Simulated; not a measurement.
# Ag4Sc4O16Bi4Ho2Br2, a composed functional: a self-consistent calculation at fixed positions

Program: an electronic-structure code (development build), plane waves with its own PAW datasets. The cell is a stack of two films. It was generated, and needn't be a real material.

## Input

Lengths are in Å, energies in eV and positions fractional. Keys for the starting density, mixing and convergence are left out.

```yaml
crystal:
  lattice:
    - [11.032269, 0.086291, -0.081958]
    - [0.177336, -3.651126, -0.006644]
    - [-0.10325, 0.020009, 14.214038]
  atoms:
    - { symbol: Ag, position: [0.867944, 0.60813, 0.104379] }
    - { symbol: Ag, position: [0.884913, 0.091561, 0.307521] }
    - { symbol: Ag, position: [0.347125, 0.986157, 0.067741] }
    - { symbol: Ag, position: [0.373335, 0.258266, 0.285928] }
    - { symbol: Sc, position: [0.599495, 0.290023, 0.069994] }
    - { symbol: Sc, position: [0.664355, 0.727747, 0.275786] }
    - { symbol: Sc, position: [0.091767, 0.516747, 0.198404] }
    - { symbol: Sc, position: [0.180814, 0.970447, 0.390073] }
    - { symbol: O, position: [0.682257, 0.643453, 0.124561] }
    - { symbol: O, position: [0.748447, 0.187015, 0.342234] }
    - { symbol: O, position: [0.160257, 0.913656, 0.085143] }
    - { symbol: O, position: [0.230536, 0.438994, 0.314788] }
    - { symbol: O, position: [0.010903, 0.540951, 0.057387] }
    - { symbol: O, position: [0.069632, 0.059797, 0.285236] }
    - { symbol: O, position: [0.4986, 0.704269, 0.031466] }
    - { symbol: O, position: [0.571411, 0.300766, 0.228] }
    - { symbol: Bi, position: [0.117149, 0.036754, 0.670306] }
    - { symbol: Bi, position: [0.143944, 0.162671, 0.900976] }
    - { symbol: Bi, position: [0.673635, 0.07517, 0.637416] }
    - { symbol: Bi, position: [0.669773, 0.210998, 0.889312] }
    - { symbol: O, position: [0.254765, 0.642458, 0.649] }
    - { symbol: O, position: [0.268194, 0.581197, 0.904267] }
    - { symbol: O, position: [0.250509, 0.150094, 0.520818] }
    - { symbol: O, position: [0.244308, 0.166783, 0.784674] }
    - { symbol: O, position: [0.555526, 0.636721, 0.652117] }
    - { symbol: O, position: [0.56674, 0.677267, 0.89931] }
    - { symbol: O, position: [0.560524, 0.183221, 0.523537] }
    - { symbol: O, position: [0.567884, 0.161282, 0.774128] }
    - { symbol: Ho, position: [0.401182, 0.654296, 0.526728] }
    - { symbol: Ho, position: [0.409867, 0.730898, 0.7681] }
    - { symbol: Br, position: [0.929131, 0.632804, 0.540363] }
    - { symbol: Br, position: [0.907866, 0.715432, 0.767071] }
kpoints:
  mp_grid: { grid: [2, 5, 2], shift: [0.0, 0.5, 0.0] }
magnetization:
  spin_polarized: false
scf:
  occupations: { method: fermi_dirac }
  lower_state_search: "off"
hamiltonian:
  pseudopotentials: { kind: paw }
  xc: { exchange: { slater: 0.16, rpw86: 0.84 }, correlation: lda }
basis:
  ecutwfc: 420
```

## Result

- Free energy: -126972.8113 eV per cell, -3967.9004 eV per atom (its zero depends on the PAW datasets)
- Energy extrapolated to zero smearing: -126972.2228 eV per cell
- Valence electrons: 332
- k-points at the start of the run: 12
- Spin: not polarised

Electrons near each atom are the smooth valence density's integral over a sphere (radii in Å: Ag 1.40, Sc 1.40, O 0.95, Bi 1.40, Ho 1.40, Br 1.40). The spheres may overlap, only waves up to 11 Å⁻¹ are summed, and the values aren't ionic charges.

| Atom | Electrons |
|---|---|
| Ag 1 | 18.73 |
| Ag 2 | 19.17 |
| Ag 3 | 18.13 |
| Ag 4 | 18.56 |
| Sc 5 | 10.44 |
| Sc 6 | 9.65 |
| Sc 7 | 9.56 |
| Sc 8 | 9.89 |
| O 9 | 5.81 |
| O 10 | 5.97 |
| O 11 | 5.50 |
| O 12 | 5.88 |
| O 13 | 5.71 |
| O 14 | 5.79 |
| O 15 | 5.68 |
| O 16 | 5.65 |
| Bi 17 | 12.74 |
| Bi 18 | 12.85 |
| Bi 19 | 12.84 |
| Bi 20 | 13.12 |
| O 21 | 5.69 |
| O 22 | 5.61 |
| O 23 | 5.62 |
| O 24 | 5.78 |
| O 25 | 5.73 |
| O 26 | 5.68 |
| O 27 | 5.65 |
| O 28 | 5.77 |
| Ho 29 | 18.86 |
| Ho 30 | 18.86 |
| Br 31 | 6.06 |
| Br 32 | 6.10 |

Long-wave Fourier components of the smooth valence density, as its integral over the cell times exp(-iG·r), in electrons:

| h k l | d, Å | Re | Im |
|---|---|---|---|
| 0 0 1 | 14.213 | 14.7 | -15.7 |
| 1 0 0 | 11.023 | -34.9 | -28.7 |
| 1 0 -1 | 8.772 | -13.2 | 39.4 |
| 1 0 1 | 8.649 | 18.5 | -17.8 |
| 0 0 2 | 7.106 | -29.0 | -19.8 |
| 1 0 -2 | 6.013 | -19.1 | -11.1 |
| 1 0 2 | 5.934 | -0.45 | -2.94 |
| 2 0 0 | 5.511 | -10.2 | -1.48 |
| 2 0 -1 | 5.164 | -22.1 | -19.5 |
| 2 0 1 | 5.114 | 25.9 | -7.33 |
| 0 0 3 | 4.738 | 17.6 | 4.70 |
| 2 0 -2 | 4.386 | -2.67 | 20.1 |
| 1 0 -3 | 4.376 | 21.2 | 7.29 |
| 1 0 3 | 4.330 | 7.14 | -0.25 |

This state isn't known to be the ground state.
